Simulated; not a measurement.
# YbBiSi, HSE06: a self-consistent calculation at fixed positions

Program: an electronic-structure code (development build), plane waves with its own PAW datasets. The cell is a known structure type with other elements put in, then strained and with its atoms displaced. It was generated, and needn't be a real material.

## Input

Lengths are in Å, energies in eV and positions fractional. Keys for the starting density, mixing and convergence are left out.

```yaml
crystal:
  lattice:
    - [0.004508, 3.4413, 3.463607]
    - [3.475831, -0.011056, 3.479171]
    - [3.445535, 3.426568, 0.019239]
  atoms:
    - { symbol: Yb, position: [0.178553, 0.232929, 0.318082], spin: 1.0 }
    - { symbol: Bi, position: [0.500789, 0.513216, 0.504445], spin: 0.0 }
    - { symbol: Si, position: [0.991631, 0.044059, 0.931801], spin: 0.0 }
kpoints:
  mp_grid: { grid: [3, 3, 3], shift: [0, 0, 0] }
magnetization:
  spin_polarized: true
scf:
  occupations: { method: fermi_dirac }
hamiltonian:
  pseudopotentials: { kind: paw }
  xc: hse06
basis:
  ecutwfc: 420
```

## Result

The hybrid ran on the mesh above. Its free energy and density were then corrected to a 5×5×5 mesh, by adding the change that a PBE run showed between the two meshes.

- Free energy: -26828.7698 eV per cell, -8942.9233 eV per atom (its zero depends on the PAW datasets)
- Valence electrons: 43
- k-points at the start of the run: 14
- Spin: collinear, with every site's spin moment under 0.01 μB

Electrons near each atom are the smooth valence density's integral over a sphere (radii in Å: Yb 1.40, Bi 1.40, Si 1.40). The spheres may overlap, only waves up to 11 Å⁻¹ are summed, and the values aren't ionic charges.

| Atom | Electrons |
|---|---|
| Yb 1 | 22.39 |
| Bi 2 | 12.96 |
| Si 3 | 3.05 |

Long-wave Fourier components of the smooth valence density, as its integral over the cell times exp(-iG·r), in electrons:

| h k l | d, Å | Re | Im |
|---|---|---|---|
| 0 1 0 | 4.009 | -6.23 | -18.6 |
| 1 1 1 | 3.992 | -10.6 | 20.4 |
| 1 0 0 | 3.985 | 0.05 | -16.9 |
| 0 0 1 | 3.963 | -16.3 | -16.0 |
| 1 1 0 | 3.462 | -4.65 | -10.6 |
| 0 1 1 | 3.458 | -6.44 | 4.89 |
| 1 0 1 | 3.439 | -7.44 | 0.04 |
| 1 2 1 | 2.459 | 20.6 | 2.13 |
| 1 -1 0 | 2.448 | 20.0 | 5.44 |
| 2 1 1 | 2.441 | 18.5 | 7.23 |
| 0 1 -1 | 2.438 | 18.6 | 6.70 |
| 1 0 -1 | 2.434 | 15.5 | 10.9 |
| 1 1 2 | 2.430 | 19.9 | -4.85 |
| 0 2 1 | 2.094 | -1.81 | 13.1 |

This state isn't known to be the ground state.
